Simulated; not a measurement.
# H2O2NiP2, r2SCAN +U: a self-consistent calculation at fixed positions

Program: an electronic-structure code (development build), plane waves with its own PAW datasets. The cell is a known structure type with other elements put in, at an estimated volume. It was generated, and needn't be a real material.

## Input

Lengths are in Å, energies in eV and positions fractional. Keys for the starting density, mixing and convergence are left out.

```yaml
crystal:
  lattice:
    - [1.47473396, 2.55431323, 0.0]
    - [-1.47473396, 2.55431323, 0.0]
    - [0.0, 0.0, 31.30012186]
  atoms:
    - { symbol: H, position: [0.66667, 0.66666, 0.38513] }
    - { symbol: O, position: [0.66667, 0.66666, 0.41812] }
    - { symbol: Ni, position: [0.0, 0.0, 0.45845], spin: 2.0 }
    - { symbol: O, position: [0.33333, 0.33334, 0.49822] }
    - { symbol: H, position: [0.33333, 0.33334, 0.53131] }
    - { symbol: P, position: [0.0, 0.0, 0.61768] }
    - { symbol: P, position: [0.33333, 0.33334, 0.61769] }
kpoints:
  mp_grid: { grid: [7, 7, 1], shift: [0.0, 0.0, 0.0] }
magnetization:
  spin_polarized: true
scf:
  occupations: { method: fermi_dirac }
hamiltonian:
  pseudopotentials: { kind: paw }
  xc: r2scan
  hubbard:
    projectors: all-electron-ortho-atomic
    sites: [{ species: Ni, l: d, u: 7.39, j: 0.61 }]
total_charge: -2
basis:
  ecutwfc: 500
```

## Result

- Free energy: -8516.1482 eV per cell, -1216.5926 eV per atom (its zero depends on the PAW datasets)
- Energy extrapolated to zero smearing: -8516.0744 eV per cell
- Valence electrons: 44
- k-points at the start of the run: 8
- Spin: collinear
- Total spin moment of the cell: about 1.6 μB

Electrons near each atom are the smooth valence density's integral over a sphere (radii in Å: H 0.66, O 0.95, Ni 1.38, P 1.39). The spheres may overlap, only waves up to 11 Å⁻¹ are summed, and the values aren't ionic charges. The spin moments are the program's own, from other spheres that don't overlap.

| Atom | Electrons | Spin moment, μB |
|---|---|---|
| H 1 | 0.91 | 0.00 |
| O 2 | 5.83 | 0.05 |
| Ni 3 | 17.54 | 1.42 |
| O 4 | 5.83 | 0.05 |
| H 5 | 0.91 | 0.00 |
| P 6 | 7.24 | 0.00 |
| P 7 | 7.24 | 0.00 |

Eigenvalues of the Hubbard occupation matrices (spin up; spin down):

- Ni 3 3d: 0.99 0.99 1.00 1.00 1.00; 0.01 0.74 0.74 1.00 1.00

Long-wave Fourier components of the smooth valence density, as its integral over the cell times exp(-iG·r), in electrons:

| h k l | d, Å | Re | Im |
|---|---|---|---|
| 0 0 1 | 31.300 | -37.6 | -1.43 |
| 0 0 2 | 15.650 | 26.4 | 5.09 |
| 0 0 3 | 10.433 | -13.2 | -11.4 |
| 0 0 4 | 7.825 | 2.94 | 18.2 |
| 0 0 5 | 6.260 | 1.82 | -22.6 |
| 0 0 6 | 5.217 | -1.91 | 22.3 |
| 0 0 7 | 4.471 | 0.13 | -17.4 |
| 0 0 8 | 3.913 | 0.74 | 10.1 |
| 0 0 9 | 3.478 | 0.48 | -3.47 |
| 0 0 10 | 3.130 | -3.22 | -0.55 |
| 0 0 11 | 2.845 | 5.94 | 1.70 |
| 0 0 12 | 2.608 | -7.42 | -1.23 |
| 1 0 0 | 2.554 | 8.70 | -1.12 |
| 0 1 0 | 2.554 | 8.70 | -1.12 |

A later search on this cell and these settings reached a state 330 meV per atom lower, so the state above isn't the ground state.
